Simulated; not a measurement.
# O8V2In2, PBE +U: a self-consistent calculation at fixed positions

Program: an electronic-structure code (development build), plane waves with its own PAW datasets. The cell matches entry 2106117 of the Crystallography Open Database, at 1.018 times its volume per atom.

## Input

Lengths are in Å, energies in eV and positions fractional. Keys for the starting density, mixing and convergence are left out.

```yaml
crystal:
  lattice:
    - [2.89953978, 4.29624784, 0.0]
    - [2.89953978, -4.29624784, 0.0]
    - [0.0, 0.0, -6.63096834]
  atoms:
    - { symbol: O, position: [0.2503, 0.7497, 0.9566] }
    - { symbol: O, position: [0.7497, 0.2503, 0.4566] }
    - { symbol: O, position: [0.7497, 0.2503, 0.0434] }
    - { symbol: O, position: [0.2503, 0.7497, 0.5434] }
    - { symbol: V, position: [0.36258, 0.63742, 0.75] }
    - { symbol: V, position: [0.63742, 0.36258, 0.25] }
    - { symbol: O, position: [0.738, 0.7806, 0.75] }
    - { symbol: O, position: [0.262, 0.2194, 0.25] }
    - { symbol: O, position: [0.7806, 0.738, 0.25] }
    - { symbol: O, position: [0.2194, 0.262, 0.75] }
    - { symbol: In, position: [0.0, 0.0, 0.0] }
    - { symbol: In, position: [0.0, 0.0, 0.5] }
kpoints:
  mp_grid: { grid: [4, 4, 3], shift: [0.5, 0.5, 0.0] }
magnetization:
  spin_polarized: true
scf:
  occupations: { method: fermi_dirac }
hamiltonian:
  pseudopotentials: { kind: paw }
  xc: pbe
  hubbard:
    projectors: all-electron-ortho-atomic
    sites: [{ species: V, l: d, u_eff: 6.0 }, { species: O, l: p, u_eff: 4.86 }]
basis:
  ecutwfc: 420
```

## Result

- Free energy: -21534.9177 eV per cell, -1794.5765 eV per atom (its zero depends on the PAW datasets)
- Energy extrapolated to zero smearing: -21534.9177 eV per cell
- Valence electrons: 100
- k-points at the start of the run: 12
- Spin: collinear, with every site's spin moment under 0.01 μB

Electrons near each atom are the smooth valence density's integral over a sphere (radii in Å: O 0.95, V 1.40, In 1.40). The spheres may overlap, only waves up to 11 Å⁻¹ are summed, and the values aren't ionic charges.

| Atom | Electrons |
|---|---|
| O 1 | 5.77 |
| O 2 | 5.77 |
| O 3 | 5.77 |
| O 4 | 5.77 |
| V 5 | 14.28 |
| V 6 | 14.28 |
| O 7 | 5.79 |
| O 8 | 5.79 |
| O 9 | 5.79 |
| O 10 | 5.79 |
| In 11 | 11.48 |
| In 12 | 11.48 |

Long-wave Fourier components of the smooth valence density, as its integral over the cell times exp(-iG·r), in electrons:

| h k l | d, Å | Re | Im |
|---|---|---|---|
| 0 1 0 | 4.807 | 7.79 | 0.00 |
| 1 0 0 | 4.807 | 7.79 | 0.00 |
| 1 -1 0 | 4.296 | 14.9 | 0.00 |
| 0 1 1 | 3.892 | -19.5 | 0.00 |
| 0 1 -1 | 3.892 | 19.5 | 0.00 |
| 1 0 1 | 3.892 | 19.5 | 0.00 |
| 1 0 -1 | 3.892 | -19.5 | 0.00 |
| 1 -1 1 | 3.606 | -22.9 | 0.00 |
| 1 -1 -1 | 3.606 | 22.9 | 0.00 |
| 0 0 2 | 3.316 | -4.00 | 0.00 |
| 1 1 0 | 2.900 | 30.1 | 0.00 |
| 0 1 2 | 2.729 | 22.6 | 0.00 |
| 0 1 -2 | 2.729 | 22.6 | 0.00 |
| 1 0 2 | 2.729 | 22.6 | 0.00 |

This state isn't known to be the ground state.
